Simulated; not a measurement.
# Ga2Ge2Li, PBE: a self-consistent calculation at fixed positions

Program: an electronic-structure code (development build), plane waves with its own PAW datasets. The cell is a crystal's, with a point defect. It was generated, and needn't be a real material.

## Input

Lengths are in Å, energies in eV and positions fractional. Keys for the starting density, mixing and convergence are left out.

```yaml
crystal:
  lattice:
    - [4.284721, 0.041013, 0.078027]
    - [-2.106842, 3.681654, -0.010731]
    - [0.126769, 0.053058, 6.930253]
  atoms:
    - { symbol: Ga, position: [0.382642, 0.773208, 0.019753] }
    - { symbol: Ga, position: [0.616484, 0.32401, 0.564757] }
    - { symbol: Ge, position: [0.313496, 0.60531, 0.445182] }
    - { symbol: Ge, position: [0.713168, 0.371259, 0.89939] }
    - { symbol: Li, position: [0.948441, 0.923559, 0.73225] }
kpoints:
  mp_grid: { grid: [5, 5, 3], shift: [0.0, 0.5, 0.5] }
magnetization:
  spin_polarized: false
scf:
  occupations: { method: fermi_dirac }
  lower_state_search: "off"
hamiltonian:
  pseudopotentials: { kind: paw }
  xc: pbe
basis:
  ecutwfc: 420
```

## Result

- Free energy: -16360.1621 eV per cell, -3272.0324 eV per atom (its zero depends on the PAW datasets)
- Energy extrapolated to zero smearing: -16360.1351 eV per cell
- Valence electrons: 57
- k-points at the start of the run: 38
- Spin: not polarised

Electrons near each atom are the smooth valence density's integral over a sphere (radii in Å: Ga 1.40, Ge 1.40, Li 1.40). The spheres may overlap, only waves up to 11 Å⁻¹ are summed, and the values aren't ionic charges.

| Atom | Electrons |
|---|---|
| Ga 1 | 11.88 |
| Ga 2 | 12.18 |
| Ge 3 | 12.78 |
| Ge 4 | 13.06 |
| Li 5 | 2.85 |

Long-wave Fourier components of the smooth valence density, as its integral over the cell times exp(-iG·r), in electrons:

| h k l | d, Å | Re | Im |
|---|---|---|---|
| 0 0 1 | 6.926 | -1.14 | 9.08 |
| 1 0 0 | 3.737 | -19.7 | 1.27 |
| 0 1 0 | 3.701 | -17.2 | 0.70 |
| 1 -1 0 | 3.677 | -17.0 | -2.33 |
| 0 0 2 | 3.463 | 25.3 | 6.65 |
| 1 0 1 | 3.344 | -11.9 | 4.40 |
| 0 1 1 | 3.285 | 17.0 | 3.56 |
| 1 -1 1 | 3.280 | 5.87 | -2.24 |
| 0 1 -1 | 3.245 | -3.09 | 6.82 |
| 1 0 -1 | 3.236 | 14.0 | 4.73 |
| 1 -1 -1 | 3.216 | -20.0 | -1.01 |
| 1 0 2 | 2.591 | -15.3 | -4.29 |
| 1 -1 2 | 2.551 | -15.3 | 0.97 |
| 0 1 2 | 2.548 | -10.5 | -3.72 |

This state isn't known to be the ground state.
